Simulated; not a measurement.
# AuCrS2, r2SCAN +U with spin-orbit coupling: a self-consistent calculation at fixed positions

Program: an electronic-structure code (development build), plane waves with its own PAW datasets. The cell matches entry 1510099 of the Crystallography Open Database, at 1.046 times its volume per atom.

## Input

Lengths are in Å, energies in eV and positions fractional. Keys for the starting density, mixing and convergence are left out.

```yaml
crystal:
  lattice:
    - [1.767524, -3.06144, 0.0]
    - [-1.767524, 1.020477, 7.262698]
    - [-1.767524, -3.06144, 0.0]
  atoms:
    - { symbol: Au, position: [0.6654, 0.4982, 0.1673] }
    - { symbol: Cr, position: [0.6666, 0.9999, 0.6667] }
    - { symbol: S, position: [0.8806, 0.821, 0.0597] }
    - { symbol: S, position: [0.4506, 0.176, 0.2747] }
kpoints:
  mp_grid: { grid: [6, 3, 6], shift: [0.0, 0.0, 0.0] }
magnetization:
  noncollinear: true
  spin_orbit: true
scf:
  occupations: { method: fermi_dirac }
hamiltonian:
  pseudopotentials: { kind: paw_fr }
  xc: r2scan
  hubbard:
    projectors: all-electron-ortho-atomic
    sites: [{ species: Au, l: d, u_eff: 6.77 }]
basis:
  ecutwfc: 500
```

## Result

- Free energy: -18331.3664 eV per cell, -4582.8416 eV per atom (its zero depends on the PAW datasets)
- Energy extrapolated to zero smearing: -18331.2630 eV per cell
- Valence electrons: 45
- k-points at the start of the run: 34
- Spin: spinor wavefunctions, with every site's spin moment under 0.01 μB

Electrons near each atom are the smooth valence density's integral over a sphere (radii in Å: Au 1.40, Cr 1.40, S 1.32). The spheres may overlap, only waves up to 11 Å⁻¹ are summed, and the values aren't ionic charges.

| Atom | Electrons |
|---|---|
| Au 1 | 17.90 |
| Cr 2 | 13.39 |
| S 3 | 5.47 |
| S 4 | 5.48 |

Eigenvalues of the Hubbard occupation matrices (spin and orbital together):

- Au 1 5d: 0.93 0.93 0.99 0.99 0.99 0.99 1.00 1.00 1.00 1.00

Long-wave Fourier components of the smooth valence density, as its integral over the cell times exp(-iG·r), in electrons:

| h k l | d, Å | Re | Im |
|---|---|---|---|
| 0 1 0 | 7.263 | 0.04 | -0.14 |
| 0 2 0 | 3.631 | 19.8 | 0.24 |
| 1 -1 0 | 3.032 | 3.22 | -5.68 |
| 0 0 1 | 3.032 | 3.21 | -5.68 |
| 1 0 1 | 3.032 | 3.21 | 5.68 |
| 1 0 0 | 2.947 | -11.0 | 18.9 |
| 1 -1 1 | 2.947 | -11.0 | -18.9 |
| 0 1 1 | 2.947 | -11.0 | 18.9 |
| 0 1 -1 | 2.669 | -7.56 | -13.3 |
| 1 1 1 | 2.669 | -7.56 | -13.3 |
| 1 -2 0 | 2.669 | -7.56 | 13.3 |
| 1 1 0 | 2.505 | -0.77 | 1.58 |
| 0 2 1 | 2.505 | -0.77 | 1.58 |
| 1 -2 1 | 2.505 | -0.77 | -1.58 |

A later search on this cell and these settings reached a state 520 meV per atom lower, so the state above isn't the ground state.
